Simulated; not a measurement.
# Si2O6, a composed functional: a self-consistent calculation at fixed positions

Program: an electronic-structure code (development build), plane waves with its own PAW datasets. The cell is a known structure type with other elements put in, then strained and with its atoms displaced. It was generated, and needn't be a real material.

## Input

Lengths are in Å, energies in eV and positions fractional. Keys for the starting density, mixing and convergence are left out.

```yaml
crystal:
  lattice:
    - [4.656586, -0.09258, -0.045293]
    - [-2.408469, 4.078062, -0.040735]
    - [-0.048225, -0.077924, 4.98411]
  atoms:
    - { symbol: Si, position: [0.338367, 0.672618, 0.263546] }
    - { symbol: Si, position: [0.665406, 0.327089, 0.749181] }
    - { symbol: O, position: [0.035334, 0.346989, 0.251494] }
    - { symbol: O, position: [0.677878, 0.044414, 0.746187] }
    - { symbol: O, position: [0.634185, 0.683051, 0.25551] }
    - { symbol: O, position: [0.952978, 0.644357, 0.759807] }
    - { symbol: O, position: [0.312148, 0.963878, 0.241541] }
    - { symbol: O, position: [0.363765, 0.312659, 0.749381] }
kpoints:
  mp_grid: { grid: [5, 5, 4], shift: [0.5, 0.0, 0.0] }
magnetization:
  spin_polarized: false
scf:
  occupations: { method: fermi_dirac }
  lower_state_search: "off"
hamiltonian:
  pseudopotentials: { kind: paw }
  xc: { exchange: rpbe, correlation: none }
basis:
  ecutwfc: 420
```

## Result

- Free energy: -4601.3511 eV per cell, -575.1689 eV per atom (its zero depends on the PAW datasets)
- Energy extrapolated to zero smearing: -4601.2344 eV per cell
- Valence electrons: 44
- k-points at the start of the run: 51
- Spin: not polarised

Electrons near each atom are the smooth valence density's integral over a sphere (radii in Å: Si 1.40, O 0.95). The spheres may overlap, only waves up to 11 Å⁻¹ are summed, and the values aren't ionic charges.

| Atom | Electrons |
|---|---|
| Si 1 | 9.37 |
| Si 2 | 10.11 |
| O 3 | 5.73 |
| O 4 | 5.83 |
| O 5 | 5.85 |
| O 6 | 5.79 |
| O 7 | 5.72 |
| O 8 | 5.81 |

Long-wave Fourier components of the smooth valence density, as its integral over the cell times exp(-iG·r), in electrons:

| h k l | d, Å | Re | Im |
|---|---|---|---|
| 0 0 1 | 4.981 | 0.05 | 0.04 |
| 1 -1 0 | 4.101 | -2.11 | -0.45 |
| 0 1 0 | 4.028 | -1.75 | -0.48 |
| 1 0 0 | 3.961 | -2.75 | 0.27 |
| 0 1 -1 | 3.182 | -5.37 | 0.26 |
| 1 -1 -1 | 3.169 | -6.48 | -0.26 |
| 1 -1 1 | 3.164 | 5.90 | -1.12 |
| 1 0 -1 | 3.151 | 6.09 | 0.00 |
| 0 1 1 | 3.084 | 5.38 | 0.05 |
| 1 0 1 | 3.052 | -5.22 | -0.56 |
| 0 0 2 | 2.491 | -24.4 | 0.28 |
| 1 -2 0 | 2.367 | -9.80 | -0.41 |
| 2 -1 0 | 2.327 | -9.81 | -0.41 |
| 1 1 0 | 2.286 | -9.27 | -0.40 |

This state isn't known to be the ground state.
